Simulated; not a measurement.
# Pt8Tb4, PBE: a self-consistent calculation at fixed positions

Program: an electronic-structure code (development build), plane waves with its own PAW datasets. The cell matches entry 1523487 of the Crystallography Open Database, at 1.017 times its volume per atom.

## Input

Lengths are in Å, energies in eV and positions fractional. Keys for the starting density, mixing and convergence are left out.

```yaml
crystal:
  lattice:
    - [3.82749892, 7.65499785, 3.82749892]
    - [3.82749892, 0.0, 3.82749892]
    - [-3.82749892, 0.0, 3.82749892]
  atoms:
    - { symbol: Pt, position: [0.125, 0.625, 0.5] }
    - { symbol: Pt, position: [0.625, 0.625, 0.0] }
    - { symbol: Pt, position: [0.375, 0.625, 0.75] }
    - { symbol: Pt, position: [0.875, 0.625, 0.25] }
    - { symbol: Pt, position: [0.375, 0.625, 0.25] }
    - { symbol: Pt, position: [0.875, 0.625, 0.75] }
    - { symbol: Pt, position: [0.125, 0.125, 0.5] }
    - { symbol: Pt, position: [0.625, 0.125, 0.0] }
    - { symbol: Tb, position: [0.0, 0.0, 0.0] }
    - { symbol: Tb, position: [0.5, 0.0, 0.5] }
    - { symbol: Tb, position: [0.25, 0.25, 0.0] }
    - { symbol: Tb, position: [0.75, 0.25, 0.5] }
kpoints:
  mp_grid: { grid: [3, 4, 4], shift: [0.5, 0.0, 0.0] }
magnetization:
  spin_polarized: true
scf:
  occupations: { method: gaussian, width: 0.0234 }
hamiltonian:
  pseudopotentials: { kind: paw }
  xc: pbe
basis:
  ecutwfc: 420
```

## Result

- Free energy: -139972.0270 eV per cell, -11664.3356 eV per atom (its zero depends on the PAW datasets)
- Energy extrapolated to zero smearing: -139972.0246 eV per cell
- Valence electrons: 220
- k-points at the start of the run: 26 (the crystal's symmetry wasn't imposed)
- Spin: collinear

Electrons near each atom are the smooth valence density's integral over a sphere (radii in Å: Pt 1.40, Tb 1.40). The spheres may overlap, only waves up to 11 Å⁻¹ are summed, and the values aren't ionic charges. The spin moments are the program's own, from other spheres that don't overlap.

| Atom | Electrons | Spin moment, μB |
|---|---|---|
| Pt 1 | 17.12 | 0.00 |
| Pt 2 | 17.12 | 0.00 |
| Pt 3 | 17.12 | 0.00 |
| Pt 4 | 17.12 | 0.00 |
| Pt 5 | 17.12 | 0.00 |
| Pt 6 | 17.12 | 0.00 |
| Pt 7 | 17.12 | 0.00 |
| Pt 8 | 17.12 | 0.00 |
| Tb 9 | 16.79 | 5.83 |
| Tb 10 | 16.79 | -5.83 |
| Tb 11 | 16.79 | -5.83 |
| Tb 12 | 16.79 | 5.83 |

Long-wave Fourier components of the smooth valence density, as its integral over the cell times exp(-iG·r), in electrons:

| h k l | d, Å | Re | Im |
|---|---|---|---|
| 2 1 0 | 4.420 | -10.8 | -10.8 |
| 0 1 0 | 4.420 | -10.8 | 10.8 |
| 1 0 1 | 4.420 | -10.8 | 10.8 |
| 1 0 -1 | 4.420 | -10.8 | 10.8 |
| 3 1 1 | 2.707 | 42.1 | 0.00 |
| 3 1 -1 | 2.707 | 42.1 | 0.00 |
| 1 -1 1 | 2.707 | 42.1 | 0.00 |
| 1 -1 -1 | 2.707 | 42.1 | 0.00 |
| 0 0 2 | 2.707 | 42.1 | 0.00 |
| 2 2 0 | 2.707 | 42.1 | 0.00 |
| 2 -1 0 | 2.308 | 40.8 | -40.8 |
| 3 0 1 | 2.308 | 40.8 | 40.8 |
| 3 0 -1 | 2.308 | 40.8 | 40.8 |
| 4 1 0 | 2.308 | 40.8 | -40.8 |

This state isn't known to be the ground state. An open f shell has many self-consistent states, and a run often ends in a higher one.
